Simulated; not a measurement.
# Li8F4Br4, a composed functional: a self-consistent calculation at fixed positions

Program: an electronic-structure code (development build), plane waves with its own PAW datasets. The cell is a known structure type with other elements put in, at an estimated volume. It was generated, and needn't be a real material.

## Input

Lengths are in Å, energies in eV and positions fractional. Keys for the starting density, mixing and convergence are left out.

```yaml
crystal:
  lattice:
    - [6.217866, 0.0, 0.0]
    - [0.0, 7.239359, 0.0]
    - [0.0, -9.0e-06, 6.671475]
  atoms:
    - { symbol: Li, position: [0.37857, 0.35009, 0.04479] }
    - { symbol: Li, position: [0.18766, 0.10327, 0.60473] }
    - { symbol: Li, position: [0.12143, 0.64992, 0.5448] }
    - { symbol: Li, position: [0.31234, 0.89673, 0.10473] }
    - { symbol: Li, position: [0.87857, 0.14992, 0.95521] }
    - { symbol: Li, position: [0.68766, 0.39673, 0.39527] }
    - { symbol: Li, position: [0.62143, 0.85008, 0.45521] }
    - { symbol: Li, position: [0.81234, 0.60327, 0.89527] }
    - { symbol: F, position: [0.21346, 0.62605, 0.90368] }
    - { symbol: F, position: [0.28654, 0.37395, 0.40368] }
    - { symbol: F, position: [0.71346, 0.87395, 0.09632] }
    - { symbol: F, position: [0.78654, 0.12605, 0.59632] }
    - { symbol: Br, position: [0.21708, 0.12225, 0.92598] }
    - { symbol: Br, position: [0.28292, 0.87775, 0.42598] }
    - { symbol: Br, position: [0.71708, 0.37775, 0.07402] }
    - { symbol: Br, position: [0.78292, 0.62225, 0.57403] }
kpoints:
  mp_grid: { grid: [3, 3, 3], shift: [0.5, 0.5, 0.5] }
magnetization:
  spin_polarized: false
scf:
  occupations: { method: fermi_dirac }
  lower_state_search: "off"
hamiltonian:
  pseudopotentials: { kind: paw }
  xc: { exchange: { rpbe: 0.56, pbe: 0.44 }, correlation: lyp }
basis:
  ecutwfc: 420
```

## Result

- Free energy: -16046.0222 eV per cell, -1002.8764 eV per atom (its zero depends on the PAW datasets)
- Energy extrapolated to zero smearing: -16046.0222 eV per cell
- Valence electrons: 80
- k-points at the start of the run: 8
- Spin: not polarised

Electrons near each atom are the smooth valence density's integral over a sphere (radii in Å: Li 1.40, F 0.96, Br 1.40). The spheres may overlap, only waves up to 11 Å⁻¹ are summed, and the values aren't ionic charges.

| Atom | Electrons |
|---|---|
| Li 1 | 3.33 |
| Li 2 | 3.23 |
| Li 3 | 3.33 |
| Li 4 | 3.23 |
| Li 5 | 3.33 |
| Li 6 | 3.23 |
| Li 7 | 3.33 |
| Li 8 | 3.23 |
| F 9 | 6.63 |
| F 10 | 6.63 |
| F 11 | 6.63 |
| F 12 | 6.63 |
| Br 13 | 6.37 |
| Br 14 | 6.37 |
| Br 15 | 6.37 |
| Br 16 | 6.37 |

Long-wave Fourier components of the smooth valence density, as its integral over the cell times exp(-iG·r), in electrons:

| h k l | d, Å | Re | Im |
|---|---|---|---|
| 0 1 1 | 4.906 | 0.00 | 0.03 |
| 0 1 -1 | 4.906 | 0.00 | 0.03 |
| 1 1 0 | 4.717 | 0.00 | 0.98 |
| 1 -1 0 | 4.717 | 0.00 | 0.98 |
| 1 0 1 | 4.549 | 0.00 | 8.95 |
| 1 0 -1 | 4.549 | 0.00 | -8.95 |
| 1 1 1 | 3.852 | 0.32 | 3.21 |
| 1 -1 -1 | 3.852 | 0.32 | 3.21 |
| 1 1 -1 | 3.852 | 0.32 | -3.21 |
| 1 -1 1 | 3.852 | 0.32 | -3.21 |
| 0 2 0 | 3.620 | -0.10 | 0.00 |
| 0 0 2 | 3.336 | 25.2 | 0.00 |
| 0 2 1 | 3.182 | 25.4 | 0.00 |
| 0 2 -1 | 3.182 | -25.4 | 0.00 |

This state isn't known to be the ground state.
